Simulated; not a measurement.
# P2Cs2Mn2, LDA: a self-consistent calculation at fixed positions

Program: an electronic-structure code (development build), plane waves with its own PAW datasets. The cell is strained, with displaced atoms. It was generated, and needn't be a real material.

## Input

Lengths are in Å, energies in eV and positions fractional. Keys for the starting density, mixing and convergence are left out.

```yaml
crystal:
  lattice:
    - [4.205574, 0.021825, -0.24943]
    - [0.021825, 4.237076, -0.005796]
    - [-0.509176, -0.011831, 8.861681]
  atoms:
    - { symbol: P, position: [0.980368, 0.526598, 0.151268] }
    - { symbol: P, position: [0.534375, 0.030567, 0.856239] }
    - { symbol: Cs, position: [0.005759, 0.495646, 0.655175] }
    - { symbol: Cs, position: [0.508164, 0.977519, 0.358256] }
    - { symbol: Mn, position: [0.977301, 0.993821, 0.997624], spin: 4.5, spin_axis: [-0.05736, -0.00133, 0.99835] }
    - { symbol: Mn, position: [0.494609, 0.46768, 0.002688], spin: -4.5, spin_axis: [-0.05736, -0.00133, 0.99835] }
kpoints:
  mp_grid: { grid: [4, 4, 2], shift: [0.0, 0.0, 0.5] }
magnetization:
  noncollinear: true
  spin_orbit: false
scf:
  occupations: { method: fermi_dirac }
hamiltonian:
  pseudopotentials: { kind: paw }
  xc: lda
basis:
  ecutwfc: 420
```

## Result

- Free energy: -20145.2465 eV per cell, -3357.5411 eV per atom (its zero depends on the PAW datasets)
- Energy extrapolated to zero smearing: -20145.2230 eV per cell
- Valence electrons: 58
- k-points at the start of the run: 16
- Spin: spinor wavefunctions
- Total spin moment of the cell: about (0.0, 0.0, 0.0) μB

Electrons near each atom are the smooth valence density's integral over a sphere (radii in Å: P 1.39, Cs 1.40, Mn 1.40). The spheres may overlap, only waves up to 11 Å⁻¹ are summed, and the values aren't ionic charges. The spin moments are the program's own, under a smooth weight round each atom that overlaps its neighbours', so an atom can show some of a neighbour's spin and they needn't add up to the total.

| Atom | Electrons | Spin moment (x, y, z), μB |
|---|---|---|
| P 1 | 4.56 | 0.00, 0.00, -0.01 |
| P 2 | 4.77 | 0.00, 0.00, 0.03 |
| Cs 3 | 6.70 | 0.00, 0.00, 0.00 |
| Cs 4 | 6.69 | 0.00, 0.00, 0.00 |
| Mn 5 | 14.50 | -0.17, 0.00, 2.95 |
| Mn 6 | 14.42 | 0.17, 0.00, -3.02 |

Long-wave Fourier components of the smooth valence density, as the integral over the cell of the density times exp(-iG·r), in electrons:

| h k l | d, Å | Re | Im |
|---|---|---|---|
| 0 0 1 | 8.816 | 24.9 | 0.23 |
| 0 0 2 | 4.408 | 19.9 | 0.31 |
| 0 1 0 | 4.237 | 0.19 | -1.53 |
| 1 0 0 | 4.184 | -0.06 | 2.48 |
| 1 0 -1 | 3.963 | 0.02 | -1.32 |
| 0 1 -1 | 3.821 | -1.26 | -0.06 |
| 0 1 1 | 3.816 | 1.41 | -4.57 |
| 1 0 1 | 3.620 | 0.15 | 4.58 |
| 1 0 -2 | 3.228 | -0.30 | 10.8 |
| 0 1 -2 | 3.057 | 0.80 | -11.8 |
| 0 1 2 | 3.052 | 0.98 | 8.18 |
| 1 1 0 | 2.992 | 10.8 | 4.93 |
| 1 -1 0 | 2.962 | 11.1 | -0.41 |
| 0 0 3 | 2.939 | 22.6 | -0.49 |

This state isn't known to be the ground state.
